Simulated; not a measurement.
# Si2Sb2Y, a composed functional: a self-consistent calculation at fixed positions

Program: an electronic-structure code (development build), plane waves with its own PAW datasets. The cell is a known structure type with other elements put in, at an estimated volume. It was generated, and needn't be a real material.

## Input

Lengths are in Å, energies in eV and positions fractional. Keys for the starting density, mixing and convergence are left out.

```yaml
crystal:
  lattice:
    - [4.588583, 0.0, 0.0]
    - [-2.294291, 3.973833, 0.0]
    - [0.0, 0.0, 7.198442]
  atoms:
    - { symbol: Si, position: [0.3333, 0.6667, 0.2599] }
    - { symbol: Si, position: [0.6667, 0.3333, 0.7401] }
    - { symbol: Sb, position: [0.3333, 0.6667, 0.6444] }
    - { symbol: Sb, position: [0.6667, 0.3333, 0.3556] }
    - { symbol: "Y", position: [0.0, 0.0, 0.0] }
kpoints:
  mp_grid: { grid: [3, 3, 2], shift: [0, 0, 0] }
magnetization:
  spin_polarized: false
scf:
  occupations: { method: fermi_dirac, width: 0.0752 }
hamiltonian:
  pseudopotentials: { kind: paw }
  xc:
    exchange: pbe
    correlation: pbe
    exx: { coeff: 0.175, omega: 0.23 }
basis:
  ecutwfc: 420
```

## Result

The hybrid ran on the mesh above. Its free energy and density were then corrected to a 5×5×3 mesh, by adding the change that a PBE run showed between the two meshes.

- Free energy: -18096.7202 eV per cell, -3619.3440 eV per atom (its zero depends on the PAW datasets)
- Valence electrons: 49
- k-points at the start of the run: 8
- Spin: not polarised

Electrons near each atom are the smooth valence density's integral over a sphere (radii in Å: Si 1.40, Sb 1.40, Y 1.40). The spheres may overlap, only waves up to 11 Å⁻¹ are summed, and the values aren't ionic charges.

| Atom | Electrons |
|---|---|
| Si 1 | 3.20 |
| Si 2 | 3.20 |
| Sb 3 | 13.11 |
| Sb 4 | 13.11 |
| Y 5 | 8.67 |

Long-wave Fourier components of the smooth valence density, as its integral over the cell times exp(-iG·r), in electrons:

| h k l | d, Å | Re | Im |
|---|---|---|---|
| 0 0 1 | 7.198 | -7.60 | 0.00 |
| 0 1 0 | 3.974 | -5.94 | 0.00 |
| 1 0 0 | 3.974 | -5.94 | 0.00 |
| 1 -1 0 | 3.974 | -5.95 | 0.00 |
| 0 0 2 | 3.599 | -1.92 | 0.00 |
| 0 1 1 | 3.479 | 1.22 | 0.00 |
| 0 1 -1 | 3.479 | 23.0 | 0.00 |
| 1 0 1 | 3.479 | 23.0 | 0.00 |
| 1 0 -1 | 3.479 | 1.22 | 0.00 |
| 1 -1 1 | 3.479 | 1.23 | 0.00 |
| 1 -1 -1 | 3.479 | 23.0 | 0.00 |
| 0 1 2 | 2.668 | 20.3 | 0.00 |
| 0 1 -2 | 2.668 | -6.27 | 0.00 |
| 1 0 2 | 2.668 | -6.27 | 0.00 |

This state isn't known to be the ground state.
